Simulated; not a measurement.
# HgBaCu2S4, r2SCAN: a self-consistent calculation at fixed positions

Program: an electronic-structure code (development build), plane waves with its own PAW datasets. The cell is a known structure type with other elements put in, at an estimated volume. It was generated, and needn't be a real material.

## Input

Lengths are in Å, energies in eV and positions fractional. Keys for the starting density, mixing and convergence are left out.

```yaml
crystal:
  lattice:
    - [0.0, 5.639224, 0.0]
    - [5.639224, 0.0, 0.0]
    - [2.819612, 2.819612, -5.487828]
  atoms:
    - { symbol: Hg, position: [0.0, 0.0, 0.0] }
    - { symbol: Ba, position: [0.5, 0.5, 0.0] }
    - { symbol: Cu, position: [0.25, 0.75, 0.5] }
    - { symbol: Cu, position: [0.75, 0.25, 0.5] }
    - { symbol: S, position: [0.60342, 0.60342, 0.27356] }
    - { symbol: S, position: [0.39658, 0.87698, 0.72644] }
    - { symbol: S, position: [0.12302, 0.12302, 0.27356] }
    - { symbol: S, position: [0.87698, 0.39658, 0.72644] }
kpoints:
  mp_grid: { grid: [4, 4, 4], shift: [0.0, 0.0, 0.0] }
magnetization:
  spin_polarized: false
scf:
  occupations: { method: gaussian, width: 0.2073 }
  lower_state_search: "off"
hamiltonian:
  pseudopotentials: { kind: paw }
  xc: r2scan
basis:
  ecutwfc: 500
```

## Result

- Free energy: -36677.8225 eV per cell, -4584.7278 eV per atom (its zero depends on the PAW datasets)
- Energy extrapolated to zero smearing: -36677.7297 eV per cell
- Valence electrons: 92
- k-points at the start of the run: 13
- Spin: not polarised

Electrons near each atom are the smooth valence density's integral over a sphere (radii in Å: Hg 1.40, Ba 1.40, Cu 1.40, S 1.32). The spheres may overlap, only waves up to 11 Å⁻¹ are summed, and the values aren't ionic charges.

| Atom | Electrons |
|---|---|
| Hg 1 | 18.57 |
| Ba 2 | 7.94 |
| Cu 3 | 18.51 |
| Cu 4 | 18.51 |
| S 5 | 5.50 |
| S 6 | 5.50 |
| S 7 | 5.50 |
| S 8 | 5.50 |

Long-wave Fourier components of the smooth valence density, as its integral over the cell times exp(-iG·r), in electrons:

| h k l | d, Å | Re | Im |
|---|---|---|---|
| 0 0 1 | 5.488 | -13.4 | 0.00 |
| 0 1 0 | 5.016 | 9.26 | 0.00 |
| 0 1 1 | 5.016 | 9.26 | 0.00 |
| 1 0 0 | 5.016 | 9.26 | 0.00 |
| 1 0 1 | 5.016 | 9.26 | 0.00 |
| 1 1 1 | 3.987 | -11.7 | 0.00 |
| 1 -1 0 | 3.987 | -11.7 | 0.00 |
| 1 1 0 | 3.226 | 47.1 | -11.7 |
| 1 1 2 | 3.226 | 47.1 | 11.7 |
| 1 -1 1 | 3.226 | 47.1 | -11.7 |
| 1 -1 -1 | 3.226 | 47.1 | 11.7 |
| 0 1 2 | 3.069 | 9.66 | 0.00 |
| 0 1 -1 | 3.069 | 9.66 | 0.00 |
| 1 0 2 | 3.069 | 9.66 | 0.00 |

This state isn't known to be the ground state.
